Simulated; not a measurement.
# Zn4C4N8, r2SCAN: a self-consistent calculation at fixed positions

Program: an electronic-structure code (development build), plane waves with its own PAW datasets. The cell is strained, with displaced atoms. It was generated, and needn't be a real material.

## Input

Lengths are in Å, energies in eV and positions fractional. Keys for the starting density, mixing and convergence are left out.

```yaml
crystal:
  lattice:
    - [-0.003747, 0.04685, 5.474567]
    - [4.418798, -4.318857, 2.696284]
    - [4.458482, 4.354794, -2.702356]
  atoms:
    - { symbol: Zn, position: [0.380886, 0.697799, 0.205937] }
    - { symbol: Zn, position: [0.930793, 0.210232, 0.294226] }
    - { symbol: Zn, position: [0.871278, 0.302902, 0.792329] }
    - { symbol: Zn, position: [0.821328, 0.787391, 0.704072] }
    - { symbol: C, position: [0.459149, 0.682372, 0.825875] }
    - { symbol: C, position: [0.882224, 0.816465, 0.327154] }
    - { symbol: C, position: [0.297254, 0.323504, 0.184727] }
    - { symbol: C, position: [0.361793, 0.181365, 0.68007] }
    - { symbol: "N", position: [0.2375, 0.74234, 0.879932] }
    - { symbol: "N", position: [0.00897, 0.885246, 0.257485] }
    - { symbol: "N", position: [0.09575, 0.256957, 0.121812] }
    - { symbol: "N", position: [0.64974, 0.115272, 0.742557] }
    - { symbol: "N", position: [0.521573, 0.379081, 0.233786] }
    - { symbol: "N", position: [0.737899, 0.764579, 0.379246] }
    - { symbol: "N", position: [0.653424, 0.629586, 0.763181] }
    - { symbol: "N", position: [0.102815, 0.241297, 0.615244] }
kpoints:
  mp_grid: { grid: [4, 3, 3], shift: [0.5, 0.0, 0.5] }
magnetization:
  spin_polarized: false
scf:
  occupations: { method: cold, width: 0.0933 }
  lower_state_search: "off"
hamiltonian:
  pseudopotentials: { kind: paw }
  xc: r2scan
basis:
  ecutwfc: 500
```

## Result

- Free energy: -17388.4423 eV per cell, -1086.7776 eV per atom (its zero depends on the PAW datasets)
- Energy extrapolated to zero smearing: -17388.4423 eV per cell
- Valence electrons: 104
- k-points at the start of the run: 18
- Spin: not polarised

Electrons near each atom are the smooth valence density's integral over a sphere (radii in Å: Zn 1.40, C 1.06, N 1.02). The spheres may overlap, only waves up to 11 Å⁻¹ are summed, and the values aren't ionic charges.

| Atom | Electrons |
|---|---|
| Zn 1 | 11.58 |
| Zn 2 | 11.88 |
| Zn 3 | 11.64 |
| Zn 4 | 11.85 |
| C 5 | 5.06 |
| C 6 | 5.52 |
| C 7 | 4.81 |
| C 8 | 4.87 |
| N 9 | 5.22 |
| N 10 | 5.39 |
| N 11 | 5.37 |
| N 12 | 5.13 |
| N 13 | 5.20 |
| N 14 | 5.54 |
| N 15 | 5.51 |
| N 16 | 5.42 |

Long-wave Fourier components of the smooth valence density, as the integral over the cell of the density times exp(-iG·r), in electrons:

| h k l | d, Å | Re | Im |
|---|---|---|---|
| 0 0 1 | 6.246 | -0.04 | -0.22 |
| 0 1 0 | 6.195 | -1.18 | 0.36 |
| 1 0 0 | 4.673 | 11.6 | 12.2 |
| 1 0 -1 | 4.662 | 11.0 | -9.99 |
| 1 1 0 | 4.656 | 9.39 | -12.8 |
| 1 1 -1 | 4.600 | 11.1 | 11.9 |
| 0 1 1 | 4.439 | -7.58 | 0.13 |
| 0 1 -1 | 4.360 | -5.79 | 0.16 |
| 1 1 1 | 3.223 | 10.3 | -19.1 |
| 1 -1 -1 | 3.213 | -19.1 | 9.93 |
| 1 0 1 | 3.213 | -19.9 | -9.53 |
| 1 0 -2 | 3.203 | 8.59 | -19.3 |
| 1 -1 0 | 3.201 | 10.2 | 19.0 |
| 1 2 0 | 3.185 | -19.8 | 8.74 |

This state isn't known to be the ground state.
